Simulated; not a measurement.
# Nd2As2, a composed functional: a self-consistent calculation at fixed positions

Program: an electronic-structure code (development build), plane waves with its own PAW datasets. The cell is disordered. It was generated, and needn't be a real material.

## Input

Lengths are in Å, energies in eV and positions fractional. Keys for the starting density, mixing and convergence are left out.

```yaml
crystal:
  lattice:
    - [3.945932, -0.377865, 3.616258]
    - [-1.632277, 4.474957, 1.583146]
    - [-1.594719, -0.474009, 5.166705]
  atoms:
    - { symbol: Nd, position: [0.836028, 0.095761, 0.555947] }
    - { symbol: Nd, position: [0.282186, 0.466346, 0.748255] }
    - { symbol: As, position: [0.55027, 0.379752, 0.159333] }
    - { symbol: As, position: [0.200208, 0.827448, 0.129496] }
kpoints:
  mp_grid: { grid: [4, 4, 4], shift: [0.0, 0.0, 0.5] }
magnetization:
  spin_polarized: false
scf:
  occupations: { method: fermi_dirac, width: 0.0149 }
  lower_state_search: "off"
hamiltonian:
  pseudopotentials: { kind: paw }
  xc: { exchange: slater, correlation: pbe }
basis:
  ecutwfc: 420
```

## Result

- Free energy: -23622.7126 eV per cell, -5905.6782 eV per atom (its zero depends on the PAW datasets)
- Energy extrapolated to zero smearing: -23622.6820 eV per cell
- Valence electrons: 58
- k-points at the start of the run: 32
- Spin: not polarised

Electrons near each atom are the smooth valence density's integral over a sphere (radii in Å: Nd 1.40, As 1.40). The spheres may overlap, only waves up to 11 Å⁻¹ are summed, and the values aren't ionic charges.

| Atom | Electrons |
|---|---|
| Nd 1 | 11.44 |
| Nd 2 | 11.48 |
| As 3 | 13.81 |
| As 4 | 13.85 |

Long-wave Fourier components of the smooth valence density, as its integral over the cell times exp(-iG·r), in electrons:

| h k l | d, Å | Re | Im |
|---|---|---|---|
| 1 0 0 | 4.667 | -4.97 | -9.24 |
| 0 1 0 | 4.589 | -4.70 | -5.08 |
| 1 0 1 | 4.519 | -7.04 | -6.76 |
| 0 0 1 | 4.494 | 6.16 | -6.63 |
| 0 1 1 | 4.134 | -3.27 | 4.65 |
| 1 -1 0 | 3.817 | 0.39 | -2.35 |
| 1 1 1 | 3.477 | 0.02 | -15.8 |
| 1 -1 1 | 3.013 | -22.7 | -12.3 |
| 1 1 0 | 2.909 | 24.1 | 11.4 |
| 1 -1 -1 | 2.816 | 17.8 | -18.1 |
| 0 1 -1 | 2.717 | -7.90 | 6.73 |
| 2 0 1 | 2.670 | -11.1 | -18.1 |
| 1 0 -1 | 2.655 | -5.32 | -13.8 |
| 1 1 2 | 2.614 | 3.45 | -24.5 |

This state isn't known to be the ground state.
